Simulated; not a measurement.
# I3CsGe, PBE: a self-consistent calculation at fixed positions

Program: an electronic-structure code (development build), plane waves with its own PAW datasets. The cell is a crystal's, with a point defect. It was generated, and needn't be a real material.

## Input

Lengths are in Å, energies in eV and positions fractional. Keys for the starting density, mixing and convergence are left out.

```yaml
crystal:
  lattice:
    - [4.287349, 2.482546, 3.540336]
    - [-4.327118, 2.44726, 3.611403]
    - [-0.050443, -4.842751, 3.516471]
  atoms:
    - { symbol: I, position: [0.505095, 0.009751, 0.51612] }
    - { symbol: I, position: [0.465752, 0.500434, 0.991807] }
    - { symbol: Cs, position: [0.013758, 0.479129, 0.54722] }
    - { symbol: I, position: [0.026246, 0.955321, 0.009892] }
    - { symbol: Ge, position: [0.506707, 0.56484, 0.499813] }
kpoints:
  mp_grid: { grid: [3, 3, 3], shift: [0.5, 0.5, 0.0] }
magnetization:
  spin_polarized: false
scf:
  occupations: { method: fermi_dirac, width: 0.1222 }
  lower_state_search: "off"
hamiltonian:
  pseudopotentials: { kind: paw }
  xc: pbe
basis:
  ecutwfc: 420
```

## Result

- Free energy: -32506.1113 eV per cell, -6501.2223 eV per atom (its zero depends on the PAW datasets)
- Energy extrapolated to zero smearing: -32506.0264 eV per cell
- Valence electrons: 74
- k-points at the start of the run: 14
- Spin: not polarised

Electrons near each atom are the smooth valence density's integral over a sphere (radii in Å: I 1.40, Cs 1.40, Ge 1.40). The spheres may overlap, only waves up to 11 Å⁻¹ are summed, and the values aren't ionic charges.

| Atom | Electrons |
|---|---|
| I 1 | 15.03 |
| I 2 | 15.03 |
| Cs 3 | 6.69 |
| I 4 | 15.03 |
| Ge 5 | 12.52 |

Long-wave Fourier components of the smooth valence density, as its integral over the cell times exp(-iG·r), in electrons:

| h k l | d, Å | Re | Im |
|---|---|---|---|
| 0 1 0 | 6.142 | -3.52 | 7.34 |
| 1 0 0 | 6.089 | -20.4 | -5.15 |
| 0 0 1 | 5.982 | -3.59 | 3.21 |
| 0 1 1 | 4.349 | 2.37 | -1.05 |
| 1 1 0 | 4.342 | 17.8 | 0.34 |
| 1 -1 0 | 4.307 | 17.0 | 1.91 |
| 1 0 1 | 4.279 | 19.5 | -6.60 |
| 1 0 -1 | 4.256 | 19.3 | -4.02 |
| 0 1 -1 | 4.225 | 1.34 | 2.11 |
| 1 1 1 | 3.555 | 28.4 | 4.95 |
| 1 -1 -1 | 3.523 | 27.5 | -4.33 |
| 1 1 -1 | 3.474 | 28.0 | 9.69 |
| 1 -1 1 | 3.468 | 25.8 | -8.89 |
| 0 2 0 | 3.071 | 39.0 | -2.04 |

This state isn't known to be the ground state.
